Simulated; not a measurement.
# Lu4S8Mg2, PBE: a self-consistent calculation at fixed positions

Program: an electronic-structure code (development build), plane waves with its own PAW datasets. The cell is strained, with displaced atoms. It was generated, and needn't be a real material.

## Input

Lengths are in Å, energies in eV and positions fractional. Keys for the starting density, mixing and convergence are left out.

```yaml
crystal:
  lattice:
    - [-0.079926, 5.554749, 5.657076]
    - [5.656271, -0.073265, 5.650415]
    - [5.496754, 5.388571, 0.086252]
  atoms:
    - { symbol: Lu, position: [0.616853, 0.617235, 0.626429] }
    - { symbol: Lu, position: [0.116427, 0.646575, 0.641894] }
    - { symbol: Lu, position: [0.66698, 0.582149, 0.143013] }
    - { symbol: Lu, position: [0.640015, 0.106103, 0.642369] }
    - { symbol: S, position: [0.386116, 0.409271, 0.338224] }
    - { symbol: S, position: [0.350822, 0.845398, 0.927285] }
    - { symbol: S, position: [0.401105, 0.370781, 0.850961] }
    - { symbol: S, position: [0.863417, 0.412109, 0.900209] }
    - { symbol: S, position: [0.882713, 0.403906, 0.378905] }
    - { symbol: S, position: [0.854467, 0.852703, 0.902418] }
    - { symbol: S, position: [0.344607, 0.880469, 0.403531] }
    - { symbol: S, position: [0.923062, 0.860141, 0.39714] }
    - { symbol: Mg, position: [0.025755, 0.967705, 0.00317] }
    - { symbol: Mg, position: [0.229454, 0.267422, 0.232398] }
kpoints:
  mp_grid: { grid: [3, 3, 3], shift: [0.0, 0.0, 0.0] }
magnetization:
  spin_polarized: false
scf:
  occupations: { method: fermi_dirac }
  lower_state_search: "off"
hamiltonian:
  pseudopotentials: { kind: paw }
  xc: pbe
basis:
  ecutwfc: 420
```

## Result

- Free energy: -70016.3859 eV per cell, -5001.1704 eV per atom (its zero depends on the PAW datasets)
- Energy extrapolated to zero smearing: -70016.3859 eV per cell
- Valence electrons: 168
- k-points at the start of the run: 14
- Spin: not polarised

Electrons near each atom are the smooth valence density's integral over a sphere (radii in Å: Lu 1.40, S 1.32, Mg 1.40). The spheres may overlap, only waves up to 11 Å⁻¹ are summed, and the values aren't ionic charges.

| Atom | Electrons |
|---|---|
| Lu 1 | 22.75 |
| Lu 2 | 22.96 |
| Lu 3 | 23.10 |
| Lu 4 | 22.69 |
| S 5 | 5.32 |
| S 6 | 5.38 |
| S 7 | 5.47 |
| S 8 | 5.49 |
| S 9 | 5.51 |
| S 10 | 5.51 |
| S 11 | 5.38 |
| S 12 | 5.45 |
| Mg 13 | 9.13 |
| Mg 14 | 9.04 |

Long-wave Fourier components of the smooth valence density, as its integral over the cell times exp(-iG·r), in electrons:

| h k l | d, Å | Re | Im |
|---|---|---|---|
| 1 0 0 | 6.538 | -14.8 | 25.5 |
| 0 1 0 | 6.526 | -27.9 | 27.0 |
| 1 1 1 | 6.412 | -33.2 | -16.8 |
| 0 0 1 | 6.281 | -18.7 | 22.6 |
| 0 1 1 | 5.612 | -8.65 | 2.38 |
| 1 1 0 | 5.610 | 5.82 | 0.15 |
| 1 0 1 | 5.504 | 2.23 | -3.97 |
| 1 -1 0 | 4.017 | 12.9 | -14.9 |
| 1 2 1 | 3.997 | 14.8 | -3.92 |
| 2 1 1 | 3.963 | 13.3 | -13.1 |
| 1 0 -1 | 3.939 | 15.6 | 2.74 |
| 0 1 -1 | 3.895 | 16.1 | -11.0 |
| 1 1 2 | 3.847 | 14.2 | -8.83 |
| 0 2 1 | 3.428 | 40.1 | 27.4 |

This state isn't known to be the ground state.
